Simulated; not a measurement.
# H2S2Gd2, PBE: a self-consistent calculation at fixed positions

Program: an electronic-structure code (development build), plane waves with its own PAW datasets. The cell is a known structure type with other elements put in, at an estimated volume. It was generated, and needn't be a real material.

## Input

Lengths are in Å, energies in eV and positions fractional. Keys for the starting density, mixing and convergence are left out.

```yaml
crystal:
  lattice:
    - [1.8370043, 3.18178452, 0.0]
    - [-1.8370043, 3.18178452, 0.0]
    - [-1.8370043, 1.0605915, 8.98734857]
  atoms:
    - { symbol: H, position: [0.198, 0.604, 0.594] }
    - { symbol: H, position: [0.802, 0.396, 0.406] }
    - { symbol: S, position: [0.3893, 0.2214, 0.1679] }
    - { symbol: S, position: [0.6107, 0.7786, 0.8321] }
    - { symbol: Gd, position: [0.11723, 0.76554, 0.35169] }
    - { symbol: Gd, position: [0.88277, 0.23446, 0.64831] }
kpoints:
  mp_grid: { grid: [6, 6, 2], shift: [0.0, 0.0, 0.0] }
magnetization:
  spin_polarized: true
scf:
  occupations: { method: fermi_dirac }
hamiltonian:
  pseudopotentials: { kind: paw }
  xc: pbe
basis:
  ecutwfc: 420
```

## Result

- Free energy: -20505.6525 eV per cell, -3417.6088 eV per atom (its zero depends on the PAW datasets)
- Energy extrapolated to zero smearing: -20505.6186 eV per cell
- Valence electrons: 50
- k-points at the start of the run: 40 (the crystal's symmetry wasn't imposed)
- Spin: collinear
- Total spin moment of the cell: about 14.1 μB

Electrons near each atom are the smooth valence density's integral over a sphere (radii in Å: H 0.66, S 1.32, Gd 1.40). The spheres may overlap, only waves up to 11 Å⁻¹ are summed, and the values aren't ionic charges. The spin moments are the program's own, from other spheres that don't overlap.

| Atom | Electrons | Spin moment, μB |
|---|---|---|
| H 1 | 0.74 | 0.00 |
| H 2 | 0.74 | 0.00 |
| S 3 | 5.28 | -0.12 |
| S 4 | 5.28 | -0.12 |
| Gd 5 | 15.91 | 6.74 |
| Gd 6 | 15.91 | 6.74 |

Long-wave Fourier components of the smooth valence density, as its integral over the cell times exp(-iG·r), in electrons:

| h k l | d, Å | Re | Im |
|---|---|---|---|
| 0 0 1 | 8.987 | -15.9 | 0.00 |
| 0 0 2 | 4.494 | -11.7 | 0.00 |
| 1 1 0 | 3.160 | 12.2 | 0.00 |
| 0 1 1 | 3.160 | 12.2 | 0.00 |
| 1 0 0 | 3.160 | 12.2 | 0.00 |
| 0 1 0 | 3.097 | 1.87 | 0.00 |
| 1 0 -1 | 3.097 | 1.87 | 0.00 |
| 1 1 1 | 3.097 | 1.87 | 0.00 |
| 0 0 3 | 2.996 | 14.7 | 0.00 |
| 1 1 -1 | 2.877 | -23.9 | 0.00 |
| 0 1 2 | 2.877 | -23.9 | 0.00 |
| 1 0 1 | 2.877 | -23.9 | 0.00 |
| 0 1 -1 | 2.740 | -10.7 | 0.00 |
| 1 0 -2 | 2.740 | -10.7 | 0.00 |

This state isn't known to be the ground state.
